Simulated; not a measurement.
# NaF11Zr2Pd, PBE: a self-consistent calculation at fixed positions

Program: an electronic-structure code (development build), plane waves with its own PAW datasets. The cell is a slab in vacuum. It was generated, and needn't be a real material.

## Input

Lengths are in Å, energies in eV and positions fractional. Keys for the starting density, mixing and convergence are left out.

```yaml
crystal:
  lattice:
    - [5.670715, 0.0, 0.0]
    - [-1.745034, -5.515229, 0.0]
    - [0.0, 0.0, 23.10825134]
  atoms:
    - { symbol: Na, position: [0.097332, 0.937842, 0.39897889] }
    - { symbol: F, position: [0.469545, 0.536092, 0.50776086] }
    - { symbol: F, position: [0.041775, 0.932016, 0.60037057] }
    - { symbol: F, position: [0.768601, 0.278676, 0.55065421] }
    - { symbol: F, position: [0.555006, 0.879014, 0.61011992] }
    - { symbol: F, position: [0.953482, 0.620251, 0.49817725] }
    - { symbol: Zr, position: [0.675617, 0.347203, 0.4701485] }
    - { symbol: Zr, position: [0.866017, 0.151173, 0.63216602] }
    - { symbol: Pd, position: [0.269092, 0.753753, 0.5566478] }
    - { symbol: F, position: [0.402933, 0.260845, 0.39911105] }
    - { symbol: F, position: [0.726239, 0.606178, 0.40038584] }
    - { symbol: F, position: [0.389698, 0.034035, 0.49182224] }
    - { symbol: F, position: [0.136424, 0.429841, 0.61379755] }
    - { symbol: F, position: [0.844909, 0.152722, 0.43420667] }
    - { symbol: F, position: [0.298656, 0.69238, 0.36783398] }
kpoints:
  mp_grid: { grid: [4, 3, 1], shift: [0.0, 0.5, 0.0] }
magnetization:
  spin_polarized: false
scf:
  occupations: { method: methfessel_paxton, width: 0.0137 }
  lower_state_search: "off"
hamiltonian:
  pseudopotentials: { kind: paw }
  xc: pbe
efield:
  axis: 3
  dipole_correction: true
basis:
  ecutwfc: 420
```

## Result

- Free energy: -25723.0179 eV per cell, -1714.8679 eV per atom (its zero depends on the PAW datasets)
- Energy extrapolated to zero smearing: -25723.0175 eV per cell
- Valence electrons: 128
- k-points at the start of the run: 7
- Spin: not polarised

Electrons near each atom are the smooth valence density's integral over a sphere (radii in Å: Na 1.40, F 0.96, Zr 1.40, Pd 1.40). The spheres may overlap, only waves up to 11 Å⁻¹ are summed, and the values aren't ionic charges.

| Atom | Electrons |
|---|---|
| Na 1 | 8.37 |
| F 2 | 6.72 |
| F 3 | 6.71 |
| F 4 | 6.76 |
| F 5 | 6.74 |
| F 6 | 6.74 |
| Zr 7 | 10.64 |
| Zr 8 | 10.27 |
| Pd 9 | 17.09 |
| F 10 | 6.60 |
| F 11 | 6.59 |
| F 12 | 6.69 |
| F 13 | 6.74 |
| F 14 | 6.76 |
| F 15 | 6.43 |

Long-wave Fourier components of the smooth valence density, as its integral over the cell times exp(-iG·r), in electrons:

| h k l | d, Å | Re | Im |
|---|---|---|---|
| 0 0 1 | 23.108 | -110 | 6.24 |
| 0 0 2 | 11.554 | 64.0 | -8.76 |
| 0 0 3 | 7.703 | -13.5 | 7.14 |
| 0 0 4 | 5.777 | -20.7 | -3.95 |
| 0 1 0 | 5.515 | 2.26 | 4.56 |
| 1 0 0 | 5.407 | 1.69 | -4.67 |
| 0 1 1 | 5.365 | 0.51 | 1.87 |
| 0 1 -1 | 5.365 | -0.61 | -9.78 |
| 1 0 1 | 5.264 | -0.43 | 10.5 |
| 1 0 -1 | 5.264 | 1.54 | -3.73 |
| 0 1 2 | 4.977 | -1.92 | -5.45 |
| 0 1 -2 | 4.977 | -8.84 | 9.70 |
| 1 0 2 | 4.897 | -8.36 | -9.51 |
| 1 0 -2 | 4.897 | -3.46 | 9.44 |

This state isn't known to be the ground state.
